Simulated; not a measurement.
# Hg2La2, LDA: a self-consistent calculation at fixed positions

Program: an electronic-structure code (development build), plane waves with its own PAW datasets. The cell is strained, with displaced atoms. It was generated, and needn't be a real material.

## Input

Lengths are in Å, energies in eV and positions fractional. Keys for the starting density, mixing and convergence are left out.

```yaml
crystal:
  lattice:
    - [7.611974, 0.188192, -0.049236]
    - [0.094096, 3.786162, 0.052816]
    - [-0.024618, 0.052816, 3.761293]
  atoms:
    - { symbol: Hg, position: [0.98245, 0.009076, 0.989977] }
    - { symbol: Hg, position: [0.521138, 0.969747, 0.031415] }
    - { symbol: La, position: [0.257624, 0.481594, 0.478451] }
    - { symbol: La, position: [0.739242, 0.495121, 0.463613] }
kpoints:
  mp_grid: { grid: [3, 5, 5], shift: [0.0, 0.5, 0.0] }
magnetization:
  spin_polarized: false
scf:
  occupations: { method: fermi_dirac, width: 0.0718 }
  lower_state_search: "off"
hamiltonian:
  pseudopotentials: { kind: paw }
  xc: lda
basis:
  ecutwfc: 420
```

## Result

- Free energy: -39199.1541 eV per cell, -9799.7885 eV per atom (its zero depends on the PAW datasets)
- Energy extrapolated to zero smearing: -39199.1128 eV per cell
- Valence electrons: 62
- k-points at the start of the run: 38
- Spin: not polarised

Electrons near each atom are the smooth valence density's integral over a sphere (radii in Å: Hg 1.40, La 1.40). The spheres may overlap, only waves up to 11 Å⁻¹ are summed, and the values aren't ionic charges.

| Atom | Electrons |
|---|---|
| Hg 1 | 18.69 |
| Hg 2 | 18.78 |
| La 3 | 8.22 |
| La 4 | 8.31 |

Long-wave Fourier components of the smooth valence density, as its integral over the cell times exp(-iG·r), in electrons:

| h k l | d, Å | Re | Im |
|---|---|---|---|
| 1 0 0 | 7.604 | -1.01 | 4.48 |
| 2 0 0 | 3.802 | 17.5 | -0.87 |
| 0 1 0 | 3.781 | 18.1 | 1.13 |
| 0 0 1 | 3.760 | 18.2 | -3.99 |
| 1 1 0 | 3.455 | 0.16 | -0.09 |
| 1 0 -1 | 3.389 | 0.13 | -0.29 |
| 1 0 1 | 3.352 | 1.52 | 6.95 |
| 1 -1 0 | 3.321 | 1.44 | 6.47 |
| 2 1 0 | 2.751 | 29.6 | 1.63 |
| 0 1 1 | 2.705 | 29.0 | 1.62 |
| 2 0 -1 | 2.692 | 28.8 | -0.04 |
| 2 0 1 | 2.655 | 26.7 | -0.62 |
| 0 1 -1 | 2.629 | 27.2 | 2.19 |
| 2 -1 0 | 2.617 | 26.4 | -2.15 |

This state isn't known to be the ground state.
